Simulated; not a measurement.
# Hf8O16, r2SCAN +U: a self-consistent calculation at fixed positions

Program: an electronic-structure code (development build), plane waves with its own PAW datasets. The cell is a crystal's, with a point defect. It was generated, and needn't be a real material.

## Input

Lengths are in Å, energies in eV and positions fractional. Keys for the starting density, mixing and convergence are left out.

```yaml
crystal:
  lattice:
    - [0.0, 5.03452302, 5.03452302]
    - [5.03452302, 0.0, 5.03452302]
    - [5.03452302, 5.03452302, 0.0]
  atoms:
    - { symbol: Hf, position: [0.005302664, 0.005302664, 0.005302664] }
    - { symbol: Hf, position: [0.005302664, 0.005302664, 0.484092008] }
    - { symbol: Hf, position: [0.005302664, 0.484092008, 0.005302664] }
    - { symbol: Hf, position: [0.0, 0.5, 0.5] }
    - { symbol: Hf, position: [0.484092008, 0.005302664, 0.005302664] }
    - { symbol: Hf, position: [0.5, 0.0, 0.5] }
    - { symbol: Hf, position: [0.5, 0.5, 0.0] }
    - { symbol: Hf, position: [0.5, 0.5, 0.5] }
    - { symbol: O, position: [0.125, 0.125, 0.125] }
    - { symbol: O, position: [0.125, 0.125, 0.625] }
    - { symbol: O, position: [0.125, 0.625, 0.125] }
    - { symbol: O, position: [0.125, 0.625, 0.625] }
    - { symbol: O, position: [0.625, 0.125, 0.125] }
    - { symbol: O, position: [0.625, 0.125, 0.625] }
    - { symbol: O, position: [0.625, 0.625, 0.125] }
    - { symbol: O, position: [0.625, 0.625, 0.625] }
    - { symbol: O, position: [0.375, 0.375, 0.375] }
    - { symbol: O, position: [0.375, 0.375, 0.875] }
    - { symbol: O, position: [0.375, 0.875, 0.375] }
    - { symbol: O, position: [0.375, 0.875, 0.875] }
    - { symbol: O, position: [0.875, 0.375, 0.375] }
    - { symbol: O, position: [0.875, 0.375, 0.875] }
    - { symbol: O, position: [0.875, 0.875, 0.375] }
    - { symbol: O, position: [0.875, 0.875, 0.875], spin: 1.0 }
kpoints:
  mp_grid: { grid: [3, 3, 3], shift: [0.0, 0.0, 0.0] }
magnetization:
  spin_polarized: true
scf:
  occupations: { method: fermi_dirac }
hamiltonian:
  pseudopotentials: { kind: paw }
  xc: r2scan
  hubbard:
    projectors: all-electron-ortho-atomic
    sites: [{ species: O, l: p, u_eff: 8.17 }]
basis:
  ecutwfc: 500
total_charge: 1
```

## Result

- Free energy: -134974.7135 eV per cell, -5623.9464 eV per atom (its zero depends on the PAW datasets)
- Energy extrapolated to zero smearing: -134974.7135 eV per cell
- Valence electrons: 303
- k-points at the start of the run: 14 (the crystal's symmetry wasn't imposed)
- Spin: collinear

Electrons near each atom are the smooth valence density's integral over a sphere (radii in Å: Hf 1.40, O 0.95). The spheres may overlap, only waves up to 11 Å⁻¹ are summed, and the values aren't ionic charges. The spin moments are the program's own, from other spheres that don't overlap.

| Atom | Electrons | Spin moment, μB |
|---|---|---|
| Hf 1 | 23.98 | 0.00 |
| Hf 2 | 23.98 | 0.00 |
| Hf 3 | 23.98 | 0.00 |
| Hf 4 | 23.94 | 0.00 |
| Hf 5 | 23.98 | 0.00 |
| Hf 6 | 23.94 | 0.00 |
| Hf 7 | 23.94 | 0.00 |
| Hf 8 | 23.94 | 0.00 |
| O 9 | 6.06 | 0.01 |
| O 10 | 5.96 | 0.00 |
| O 11 | 5.96 | 0.00 |
| O 12 | 5.95 | 0.06 |
| O 13 | 5.95 | 0.06 |
| O 14 | 5.96 | 0.00 |
| O 15 | 5.96 | 0.00 |
| O 16 | 5.97 | 0.00 |
| O 17 | 5.97 | 0.01 |
| O 18 | 5.99 | 0.00 |
| O 19 | 5.99 | 0.00 |
| O 20 | 5.99 | 0.00 |
| O 21 | 5.99 | 0.00 |
| O 22 | 5.99 | 0.00 |
| O 23 | 5.99 | 0.00 |
| O 24 | 5.64 | 0.82 |

Long-wave Fourier components of the smooth valence density, as its integral over the cell times exp(-iG·r), in electrons:

| h k l | d, Å | Re | Im |
|---|---|---|---|
| 0 0 1 | 5.813 | -0.15 | -4.61 |
| 0 1 0 | 5.813 | -0.15 | -4.61 |
| 1 0 0 | 5.813 | -0.15 | -4.61 |
| 1 1 1 | 5.813 | 0.15 | -4.61 |
| 0 1 1 | 5.035 | 0.00 | -5.86 |
| 1 0 1 | 5.035 | 0.00 | -5.99 |
| 1 1 0 | 5.035 | 0.00 | -5.99 |
| 0 1 -1 | 3.560 | -0.09 | 0.00 |
| 1 0 -1 | 3.560 | 0.07 | 0.00 |
| 1 1 2 | 3.560 | -0.07 | 0.00 |
| 1 2 1 | 3.560 | -0.07 | 0.00 |
| 1 -1 0 | 3.560 | 0.07 | 0.00 |
| 2 1 1 | 3.560 | 0.09 | 0.00 |
| 0 1 2 | 3.036 | -0.25 | -1.28 |

This state isn't known to be the ground state.
